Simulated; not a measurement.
# FeInF5, HSE06: a self-consistent calculation at fixed positions

Program: an electronic-structure code (development build), plane waves with its own PAW datasets. The cell is a known structure type with other elements put in, at an estimated volume. It was generated, and needn't be a real material.

## Input

Lengths are in Å, energies in eV and positions fractional. Keys for the starting density, mixing and convergence are left out.

```yaml
crystal:
  lattice:
    - [0.0, 0.0, 3.6614]
    - [3.823041, -3.192172, 1.8307]
    - [3.823041, 3.192172, -1.8307]
  atoms:
    - { symbol: Fe, position: [0.0, 0.0, 0.0] }
    - { symbol: In, position: [0.0, 0.5, 0.5] }
    - { symbol: F, position: [0.0, 0.742, 0.742] }
    - { symbol: F, position: [0.0, 0.258, 0.258] }
    - { symbol: F, position: [0.5, 0.5, 0.5] }
    - { symbol: F, position: [0.709, 0.791, 0.209] }
    - { symbol: F, position: [0.291, 0.209, 0.791] }
kpoints:
  mp_grid: { grid: [4, 2, 2], shift: [0, 0, 0] }
magnetization:
  spin_polarized: false
scf:
  occupations: { method: fermi_dirac }
hamiltonian:
  pseudopotentials: { kind: paw }
  xc: hse06
basis:
  ecutwfc: 420
```

## Result

The hybrid ran on the mesh above. Its free energy and density were then corrected to a 6×4×4 mesh, by adding the change that a PBE run showed between the two meshes.

- Free energy: -14118.8358 eV per cell, -2016.9765 eV per atom (its zero depends on the PAW datasets)
- Valence electrons: 64
- k-points at the start of the run: 9
- Spin: not polarised

Electrons near each atom are the smooth valence density's integral over a sphere (radii in Å: Fe 1.40, In 1.40, F 0.96). The spheres may overlap, only waves up to 11 Å⁻¹ are summed, and the values aren't ionic charges.

| Atom | Electrons |
|---|---|
| Fe 1 | 15.14 |
| In 2 | 13.59 |
| F 3 | 6.86 |
| F 4 | 6.86 |
| F 5 | 6.99 |
| F 6 | 6.83 |
| F 7 | 6.83 |

Long-wave Fourier components of the smooth valence density, as its integral over the cell times exp(-iG·r), in electrons:

| h k l | d, Å | Re | Im |
|---|---|---|---|
| 0 0 1 | 4.901 | -0.28 | 0.00 |
| 0 1 0 | 4.901 | -0.28 | 0.00 |
| 0 1 1 | 3.823 | 27.4 | 0.00 |
| 1 0 -1 | 3.302 | -2.62 | 0.00 |
| 1 1 0 | 3.302 | -2.62 | 0.00 |
| 0 1 -1 | 3.192 | 26.8 | 0.00 |
| 1 0 0 | 3.176 | 22.3 | 0.00 |
| 1 1 -1 | 3.176 | 22.3 | 0.00 |
| 0 0 2 | 2.450 | 3.07 | 0.00 |
| 0 2 0 | 2.450 | 3.07 | 0.00 |
| 1 0 -2 | 2.443 | -0.70 | 0.00 |
| 1 1 1 | 2.443 | -0.70 | 0.00 |
| 1 -1 -1 | 2.443 | -0.70 | 0.00 |
| 1 2 0 | 2.443 | -0.70 | 0.00 |

This state isn't known to be the ground state.
